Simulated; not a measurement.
# Eu2Hf2In8, r2SCAN: a self-consistent calculation at fixed positions

Program: an electronic-structure code (development build), plane waves with its own PAW datasets. The cell is a known structure type with other elements put in, at an estimated volume. It was generated, and needn't be a real material.

## Input

Lengths are in Å, energies in eV and positions fractional. Keys for the starting density, mixing and convergence are left out.

```yaml
crystal:
  lattice:
    - [4.584388, 0.0, 0.0]
    - [2.292194, -8.571546, 0.0]
    - [0.0, 0.0, -7.341613]
  atoms:
    - { symbol: Eu, position: [0.3748, 0.2504, 0.75] }
    - { symbol: Eu, position: [0.6252, 0.7496, 0.25] }
    - { symbol: Hf, position: [0.71906, 0.56188, 0.75] }
    - { symbol: Hf, position: [0.28094, 0.43812, 0.25] }
    - { symbol: In, position: [0.18587, 0.62826, 0.9552] }
    - { symbol: In, position: [0.81413, 0.37174, 0.4552] }
    - { symbol: In, position: [0.81413, 0.37174, 0.0448] }
    - { symbol: In, position: [0.18587, 0.62826, 0.5448] }
    - { symbol: In, position: [0.56541, 0.86918, 0.75] }
    - { symbol: In, position: [0.43459, 0.13082, 0.25] }
    - { symbol: In, position: [0.0, 0.0, 0.0] }
    - { symbol: In, position: [0.0, 0.0, 0.5] }
kpoints:
  mp_grid: { grid: [4, 2, 3], shift: [0.0, 0.0, 0.5] }
magnetization:
  spin_polarized: false
scf:
  occupations: { method: methfessel_paxton, width: 0.1053 }
hamiltonian:
  pseudopotentials: { kind: paw }
  xc: r2scan
basis:
  ecutwfc: 500
```

## Result

- Free energy: -93906.7769 eV per cell, -7825.5647 eV per atom (its zero depends on the PAW datasets)
- Energy extrapolated to zero smearing: -93906.7759 eV per cell
- Valence electrons: 190
- k-points at the start of the run: 14 (the crystal's symmetry wasn't imposed)
- Spin: not polarised

Electrons near each atom are the smooth valence density's integral over a sphere (radii in Å: Eu 1.40, Hf 1.40, In 1.40). The spheres may overlap, only waves up to 11 Å⁻¹ are summed, and the values aren't ionic charges.

| Atom | Electrons |
|---|---|
| Eu 1 | 14.70 |
| Eu 2 | 14.70 |
| Hf 3 | 24.25 |
| Hf 4 | 24.25 |
| In 5 | 11.76 |
| In 6 | 11.76 |
| In 7 | 11.76 |
| In 8 | 11.76 |
| In 9 | 11.59 |
| In 10 | 11.59 |
| In 11 | 11.41 |
| In 12 | 11.41 |

Long-wave Fourier components of the smooth valence density, as its integral over the cell times exp(-iG·r), in electrons:

| h k l | d, Å | Re | Im |
|---|---|---|---|
| 0 1 0 | 8.572 | -38.4 | 0.00 |
| 0 1 1 | 5.576 | -14.0 | 0.00 |
| 0 1 -1 | 5.576 | 14.0 | 0.00 |
| 1 0 0 | 4.429 | -8.94 | 0.00 |
| 1 1 0 | 4.429 | -8.92 | 0.00 |
| 0 2 0 | 4.286 | 21.4 | 0.00 |
| 1 0 1 | 3.792 | -20.8 | 0.00 |
| 1 0 -1 | 3.792 | 20.8 | 0.00 |
| 1 1 1 | 3.792 | 20.8 | 0.00 |
| 1 1 -1 | 3.792 | -20.8 | 0.00 |
| 0 2 1 | 3.701 | 19.5 | 0.00 |
| 0 2 -1 | 3.701 | -19.5 | 0.00 |
| 0 0 2 | 3.671 | -31.7 | 0.00 |
| 1 2 0 | 3.576 | 15.9 | 0.00 |

This state isn't known to be the ground state.
